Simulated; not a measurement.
# Pd3NdSi2F6Zn, a composed functional: a self-consistent calculation at fixed positions

Program: an electronic-structure code (development build), plane waves with its own PAW datasets. The cell is a stack of two films. It was generated, and needn't be a real material.

## Input

Lengths are in Å, energies in eV and positions fractional. Keys for the starting density, mixing and convergence are left out.

```yaml
crystal:
  lattice:
    - [5.458884, 0.004074, -0.010025]
    - [-2.04321, -4.348421, 0.006637]
    - [-0.016594, -0.005898, 8.909903]
  atoms:
    - { symbol: Pd, position: [0.314703, 0.677375, 0.383557] }
    - { symbol: Pd, position: [0.121453, 0.103725, 0.160006] }
    - { symbol: Nd, position: [0.560507, 0.820213, 0.057227] }
    - { symbol: Si, position: [0.967263, 0.502276, 0.224988] }
    - { symbol: Si, position: [0.520589, 0.300712, 0.314672] }
    - { symbol: F, position: [0.232354, 0.680277, 0.7219] }
    - { symbol: F, position: [0.777823, 0.817571, 0.542877] }
    - { symbol: F, position: [0.729137, 0.598874, 0.887335] }
    - { symbol: F, position: [0.703303, 0.210589, 0.590568] }
    - { symbol: F, position: [0.137526, 0.091123, 0.804989] }
    - { symbol: F, position: [0.158182, 0.301095, 0.502646] }
    - { symbol: Pd, position: [0.154031, 0.8457, 0.905671] }
    - { symbol: Zn, position: [0.538898, 0.489772, 0.684932] }
kpoints:
  mp_grid: { grid: [4, 4, 2], shift: [0.5, 0.0, 0.5] }
magnetization:
  spin_polarized: false
scf:
  occupations: { method: gaussian, width: 0.0536 }
  lower_state_search: "off"
hamiltonian:
  pseudopotentials: { kind: paw }
  xc: { exchange: { rpbe: 0.53, slater: 0.47 }, correlation: pbe }
basis:
  ecutwfc: 420
```

## Result

- Free energy: -37180.5576 eV per cell, -2860.0429 eV per atom (its zero depends on the PAW datasets)
- Energy extrapolated to zero smearing: -37180.5254 eV per cell
- Valence electrons: 130
- k-points at the start of the run: 16
- Spin: not polarised

Electrons near each atom are the smooth valence density's integral over a sphere (radii in Å: Pd 1.40, Nd 1.40, Si 1.40, F 0.96, Zn 1.40). The spheres may overlap, only waves up to 11 Å⁻¹ are summed, and the values aren't ionic charges.

| Atom | Electrons |
|---|---|
| Pd 1 | 17.39 |
| Pd 2 | 17.38 |
| Nd 3 | 11.57 |
| Si 4 | 3.50 |
| Si 5 | 3.12 |
| F 6 | 6.67 |
| F 7 | 6.59 |
| F 8 | 6.72 |
| F 9 | 6.57 |
| F 10 | 7.18 |
| F 11 | 6.62 |
| Pd 12 | 19.13 |
| Zn 13 | 11.13 |

Long-wave Fourier components of the smooth valence density, as its integral over the cell times exp(-iG·r), in electrons:

| h k l | d, Å | Re | Im |
|---|---|---|---|
| 0 0 1 | 8.910 | 3.91 | 6.38 |
| 1 0 0 | 4.939 | 1.19 | -27.4 |
| 0 0 2 | 4.455 | 2.18 | 0.44 |
| 0 1 0 | 4.347 | 4.45 | 21.4 |
| 1 0 -1 | 4.325 | 20.2 | -1.97 |
| 1 0 1 | 4.315 | 1.66 | -7.90 |
| 1 -1 0 | 4.294 | 14.8 | 1.57 |
| 0 1 1 | 3.909 | 14.4 | 1.77 |
| 0 1 -1 | 3.905 | 26.5 | 17.9 |
| 1 -1 -1 | 3.874 | -11.4 | -21.8 |
| 1 -1 1 | 3.862 | 25.7 | -17.3 |
| 1 0 -2 | 3.313 | -20.7 | 5.66 |
| 1 0 2 | 3.303 | 17.8 | 15.8 |
| 0 1 2 | 3.113 | -17.7 | 2.28 |

This state isn't known to be the ground state.
